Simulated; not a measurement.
# Sr2CuO3, r2SCAN +U: a self-consistent calculation at fixed positions

Program: an electronic-structure code (development build), plane waves with its own PAW datasets. The cell is strained, with displaced atoms. It was generated, and needn't be a real material.

## Input

Lengths are in Å, energies in eV and positions fractional. Keys for the starting density, mixing and convergence are left out.

```yaml
crystal:
  lattice:
    - [0.000137, 0.003081, 3.524163]
    - [-0.003633, -3.873192, -0.003458]
    - [6.371058, 1.940947, -1.760103]
  atoms:
    - { symbol: Sr, position: [0.363989, 0.850197, 0.701398] }
    - { symbol: Sr, position: [0.655304, 0.157412, 0.300742] }
    - { symbol: Cu, position: [0.987989, 0.512168, 0.999901] }
    - { symbol: O, position: [0.161922, 0.658924, 0.309256] }
    - { symbol: O, position: [0.818902, 0.332451, 0.68712] }
    - { symbol: O, position: [0.997929, 0.0055, 0.002551] }
kpoints:
  mp_grid: { grid: [5, 5, 3], shift: [0.5, 0.5, 0.0] }
magnetization:
  spin_polarized: true
scf:
  occupations: { method: fermi_dirac }
hamiltonian:
  pseudopotentials: { kind: paw }
  xc: r2scan
  hubbard:
    projectors: all-electron-ortho-atomic
    sites: [{ species: Cu, l: d, u_eff: 1.51 }]
basis:
  ecutwfc: 500
```

## Result

- Free energy: -15452.8474 eV per cell, -2575.4746 eV per atom (its zero depends on the PAW datasets)
- Energy extrapolated to zero smearing: -15452.8319 eV per cell
- Valence electrons: 57
- k-points at the start of the run: 38
- Spin: collinear
- Total spin moment of the cell: about 0.2 μB

Electrons near each atom are the smooth valence density's integral over a sphere (radii in Å: Sr 1.40, Cu 1.40, O 0.95). The spheres may overlap, only waves up to 11 Å⁻¹ are summed, and the values aren't ionic charges. The spin moments are the program's own, from other spheres that don't overlap.

| Atom | Electrons | Spin moment, μB |
|---|---|---|
| Sr 1 | 8.14 | 0.00 |
| Sr 2 | 8.14 | 0.00 |
| Cu 3 | 19.10 | 0.12 |
| O 4 | 5.67 | 0.02 |
| O 5 | 5.67 | 0.02 |
| O 6 | 5.70 | 0.03 |

Eigenvalues of the Hubbard occupation matrices (spin up; spin down):

- Cu 3 3d: 0.83 0.96 1.00 1.00 1.00; 0.72 0.96 1.00 1.00 1.00

Long-wave Fourier components of the smooth valence density, as its integral over the cell times exp(-iG·r), in electrons:

| h k l | d, Å | Re | Im |
|---|---|---|---|
| 0 0 1 | 6.369 | 14.1 | -0.10 |
| 0 1 -1 | 3.708 | -9.58 | 0.90 |
| 0 1 0 | 3.704 | -9.20 | 0.71 |
| 1 0 0 | 3.397 | 18.2 | 1.89 |
| 1 0 -1 | 3.397 | 20.3 | 1.92 |
| 0 0 2 | 3.185 | 4.50 | -0.17 |
| 0 1 -2 | 2.864 | -9.42 | 1.21 |
| 0 1 1 | 2.859 | -9.38 | 1.45 |
| 1 0 1 | 2.712 | 17.3 | -0.08 |
| 1 0 -2 | 2.712 | 17.7 | 0.54 |
| 1 -1 0 | 2.609 | -25.3 | -1.85 |
| 1 1 -1 | 2.604 | -25.3 | -0.02 |
| 1 -1 1 | 2.415 | -3.95 | -1.78 |
| 1 -1 -1 | 2.413 | -4.05 | -1.72 |

This state isn't known to be the ground state.
